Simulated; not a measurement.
# Cl4Rb2Mn, PBEsol with spin-orbit coupling: a self-consistent calculation at fixed positions

Program: an electronic-structure code (development build), plane waves with its own PAW datasets. The cell is strained, with displaced atoms. It was generated, and needn't be a real material.

## Input

Lengths are in Å, energies in eV and positions fractional. Keys for the starting density, mixing and convergence are left out.

```yaml
crystal:
  lattice:
    - [0.030246, 5.044769, 0.018358]
    - [5.134813, 0.030246, 0.044201]
    - [2.511895, 2.508171, -8.071021]
  atoms:
    - { symbol: Cl, position: [0.149311, 0.134092, 0.689849] }
    - { symbol: Cl, position: [0.823197, 0.835947, 0.305694] }
    - { symbol: Rb, position: [0.340955, 0.337967, 0.302224] }
    - { symbol: Rb, position: [0.66662, 0.629103, 0.72028] }
    - { symbol: Cl, position: [0.528261, 0.031802, 0.985788] }
    - { symbol: Cl, position: [0.026115, 0.54172, 0.984032] }
    - { symbol: Mn, position: [0.013377, 0.006866, 0.003052], spin: 4.5, spin_axis: [0.80131, 0.02881, -0.59755] }
kpoints:
  mp_grid: { grid: [4, 4, 3], shift: [0.0, 0.5, 0.5] }
magnetization:
  noncollinear: true
  spin_orbit: true
scf:
  occupations: { method: fermi_dirac }
hamiltonian:
  pseudopotentials: { kind: paw_fr }
  xc: pbesol
basis:
  ecutwfc: 420
```

## Result

- Free energy: -14557.9889 eV per cell, -2079.7127 eV per atom (its zero depends on the PAW datasets)
- Energy extrapolated to zero smearing: -14557.9888 eV per cell
- Valence electrons: 61
- k-points at the start of the run: 48
- Spin: spinor wavefunctions
- Total spin moment of the cell: about (4.0, 0.1, -3.0) μB

Electrons near each atom are the smooth valence density's integral over a sphere (radii in Å: Cl 1.28, Rb 1.40, Mn 1.40). The spheres may overlap, only waves up to 11 Å⁻¹ are summed, and the values aren't ionic charges. The spin moments are the program's own, under a smooth weight round each atom that overlaps its neighbours', so an atom can show some of a neighbour's spin and they needn't add up to the total.

| Atom | Electrons | Spin moment (x, y, z), μB |
|---|---|---|
| Cl 1 | 6.21 | 0.04, 0.00, -0.03 |
| Cl 2 | 6.21 | 0.05, 0.00, -0.04 |
| Rb 3 | 7.44 | 0.00, 0.00, 0.00 |
| Rb 4 | 7.45 | 0.00, 0.00, 0.00 |
| Cl 5 | 6.24 | 0.09, 0.00, -0.06 |
| Cl 6 | 6.23 | 0.08, 0.00, -0.06 |
| Mn 7 | 13.93 | 3.33, 0.12, -2.49 |

Long-wave Fourier components of the smooth valence density, as the integral over the cell of the density times exp(-iG·r), in electrons:

| h k l | d, Å | Re | Im |
|---|---|---|---|
| 0 0 1 | 8.101 | 18.3 | 1.21 |
| 0 1 0 | 4.919 | 11.4 | -0.40 |
| 0 1 1 | 4.870 | 10.7 | -0.10 |
| 1 0 0 | 4.826 | 11.6 | -0.33 |
| 1 0 1 | 4.807 | 10.4 | 0.35 |
| 0 0 2 | 4.051 | 4.26 | 2.51 |
| 0 1 -1 | 3.753 | 12.3 | 1.06 |
| 1 0 -1 | 3.700 | 12.5 | -0.88 |
| 0 1 2 | 3.689 | 12.1 | -2.19 |
| 1 0 2 | 3.674 | 11.6 | -3.72 |
| 1 1 1 | 3.620 | 21.7 | 2.85 |
| 1 -1 0 | 3.577 | 21.2 | -2.34 |
| 1 1 0 | 3.326 | -3.08 | 0.99 |
| 1 1 2 | 3.284 | -1.10 | -0.53 |

This state isn't known to be the ground state.
